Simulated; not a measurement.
# Sn8Ir8Ru, a composed functional: a self-consistent calculation at fixed positions

Program: an electronic-structure code (development build), plane waves with its own PAW datasets. The cell is a crystal's, with a point defect. It was generated, and needn't be a real material.

## Input

Lengths are in Å, energies in eV and positions fractional. Keys for the starting density, mixing and convergence are left out.

```yaml
crystal:
  lattice:
    - [5.996153, 3.529873, 0.065402]
    - [-4.086475, 7.213967, -0.148123]
    - [0.097344, -0.063181, 5.647165]
  atoms:
    - { symbol: Sn, position: [0.185006, 0.249466, 0.240708] }
    - { symbol: Sn, position: [0.150858, 0.761719, 0.250762] }
    - { symbol: Sn, position: [0.667697, 0.006245, 0.252564] }
    - { symbol: Sn, position: [0.657482, 0.506278, 0.255774] }
    - { symbol: Sn, position: [0.340246, 0.500111, 0.743793] }
    - { symbol: Sn, position: [0.326157, 0.98026, 0.77858] }
    - { symbol: Sn, position: [0.828424, 0.264438, 0.760016] }
    - { symbol: Sn, position: [0.828885, 0.739204, 0.743811] }
    - { symbol: Ir, position: [0.000445, 0.997742, 0.983156] }
    - { symbol: Ir, position: [0.998001, 0.498468, 0.968583] }
    - { symbol: Ir, position: [0.493601, 0.756593, 0.989908] }
    - { symbol: Ir, position: [0.508293, 0.237282, 0.00484] }
    - { symbol: Ir, position: [0.005957, 0.991568, 0.484403] }
    - { symbol: Ir, position: [0.985909, 0.504368, 0.481745] }
    - { symbol: Ir, position: [0.497944, 0.745811, 0.499259] }
    - { symbol: Ir, position: [0.483192, 0.246432, 0.489688] }
    - { symbol: Ru, position: [0.655608, 0.972367, 0.682377] }
kpoints:
  mp_grid: { grid: [3, 2, 3], shift: [0.5, 0.0, 0.5] }
magnetization:
  spin_polarized: false
scf:
  occupations: { method: gaussian, width: 0.07 }
  lower_state_search: "off"
hamiltonian:
  pseudopotentials: { kind: paw }
  xc: { exchange: r2scan, correlation: pbe }
basis:
  ecutwfc: 500
```

## Result

- Free energy: -149769.6708 eV per cell, -8809.9806 eV per atom (its zero depends on the PAW datasets)
- Energy extrapolated to zero smearing: -149769.6562 eV per cell
- Valence electrons: 264
- k-points at the start of the run: 10
- Spin: not polarised

Electrons near each atom are the smooth valence density's integral over a sphere (radii in Å: Sn 1.40, Ir 1.40, Ru 1.40). The spheres may overlap, only waves up to 11 Å⁻¹ are summed, and the values aren't ionic charges.

| Atom | Electrons |
|---|---|
| Sn 1 | 12.37 |
| Sn 2 | 12.40 |
| Sn 3 | 12.54 |
| Sn 4 | 12.33 |
| Sn 5 | 12.31 |
| Sn 6 | 12.71 |
| Sn 7 | 12.41 |
| Sn 8 | 12.67 |
| Ir 9 | 16.12 |
| Ir 10 | 16.07 |
| Ir 11 | 16.18 |
| Ir 12 | 16.16 |
| Ir 13 | 16.14 |
| Ir 14 | 16.07 |
| Ir 15 | 16.27 |
| Ir 16 | 16.13 |
| Ru 17 | 15.96 |

Long-wave Fourier components of the smooth valence density, as its integral over the cell times exp(-iG·r), in electrons:

| h k l | d, Å | Re | Im |
|---|---|---|---|
| 0 1 0 | 8.286 | 15.3 | 5.53 |
| 1 0 0 | 6.956 | -9.38 | 11.3 |
| 0 0 1 | 5.644 | -3.96 | 13.0 |
| 1 1 0 | 5.373 | -9.84 | 7.94 |
| 1 -1 0 | 5.283 | -5.96 | 5.34 |
| 0 1 -1 | 4.745 | 4.59 | -11.3 |
| 0 1 1 | 4.587 | -6.16 | 4.18 |
| 1 0 1 | 4.424 | -7.41 | -9.74 |
| 1 0 -1 | 4.342 | 12.7 | -0.73 |
| 0 2 0 | 4.143 | 11.6 | 6.01 |
| 1 -1 1 | 3.932 | -16.4 | -11.4 |
| 1 1 -1 | 3.909 | 5.81 | 1.53 |
| 1 1 1 | 3.875 | 1.44 | -12.6 |
| 1 -1 -1 | 3.786 | 9.34 | 5.15 |

This state isn't known to be the ground state.
